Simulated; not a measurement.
# Ba2CuBrO2, PBE with spin-orbit coupling: a self-consistent calculation at fixed positions

Program: an electronic-structure code (development build), plane waves with its own PAW datasets. The cell is strained, with displaced atoms. It was generated, and needn't be a real material.

## Input

Lengths are in Å, energies in eV and positions fractional. Keys for the starting density, mixing and convergence are left out.

```yaml
crystal:
  lattice:
    - [4.195016, 0.055096, -0.005846]
    - [-2.049794, 3.678882, 0.012038]
    - [-2.094993, 1.232037, 9.77073]
  atoms:
    - { symbol: Ba, position: [0.750745, 0.257159, 0.246447] }
    - { symbol: Ba, position: [0.254986, 0.765745, 0.757234] }
    - { symbol: Cu, position: [0.50311, 0.49572, 0.501907], spin: 1, spin_axis: [-0.20807, 0.12237, 0.97043] }
    - { symbol: Br, position: [0.999557, 0.001962, 0.997407] }
    - { symbol: O, position: [0.424682, 0.550073, 0.311566] }
    - { symbol: O, position: [0.560248, 0.446885, 0.679934] }
kpoints:
  mp_grid: { grid: [5, 5, 2], shift: [0.0, 0.0, 0.0] }
magnetization:
  noncollinear: true
  spin_orbit: true
scf:
  occupations: { method: fermi_dirac }
hamiltonian:
  pseudopotentials: { kind: paw_fr }
  xc: pbe
basis:
  ecutwfc: 420
```

## Result

- Free energy: -22459.9230 eV per cell, -3743.3205 eV per atom (its zero depends on the PAW datasets)
- Energy extrapolated to zero smearing: -22459.9230 eV per cell
- Valence electrons: 58
- k-points at the start of the run: 50
- Spin: spinor wavefunctions, with every site's spin moment under 0.01 μB

Electrons near each atom are the smooth valence density's integral over a sphere (radii in Å: Ba 1.40, Cu 1.40, Br 1.40, O 0.95). The spheres may overlap, only waves up to 11 Å⁻¹ are summed, and the values aren't ionic charges.

| Atom | Electrons |
|---|---|
| Ba 1 | 7.43 |
| Ba 2 | 7.41 |
| Cu 3 | 19.24 |
| Br 4 | 6.14 |
| O 5 | 5.66 |
| O 6 | 5.70 |

Long-wave Fourier components of the smooth valence density, as its integral over the cell times exp(-iG·r), in electrons:

| h k l | d, Å | Re | Im |
|---|---|---|---|
| 0 0 1 | 9.765 | -16.1 | 0.18 |
| 0 0 2 | 4.882 | 1.84 | -0.34 |
| 0 1 0 | 3.674 | -21.2 | -0.59 |
| 1 0 0 | 3.662 | -21.2 | -0.12 |
| 0 1 1 | 3.596 | 17.1 | 1.27 |
| 1 -1 -1 | 3.585 | -21.5 | 0.40 |
| 1 0 -1 | 3.579 | 17.7 | 0.03 |
| 1 -1 0 | 3.501 | 17.5 | -0.86 |
| 0 1 -1 | 3.300 | 27.5 | -0.01 |
| 1 0 1 | 3.296 | 26.5 | -0.65 |
| 0 0 3 | 3.255 | -3.47 | 1.49 |
| 1 -1 -2 | 3.244 | 26.3 | 0.20 |
| 0 1 2 | 3.139 | -8.52 | 0.34 |
| 1 0 -2 | 3.123 | -9.10 | -0.18 |

This state isn't known to be the ground state.
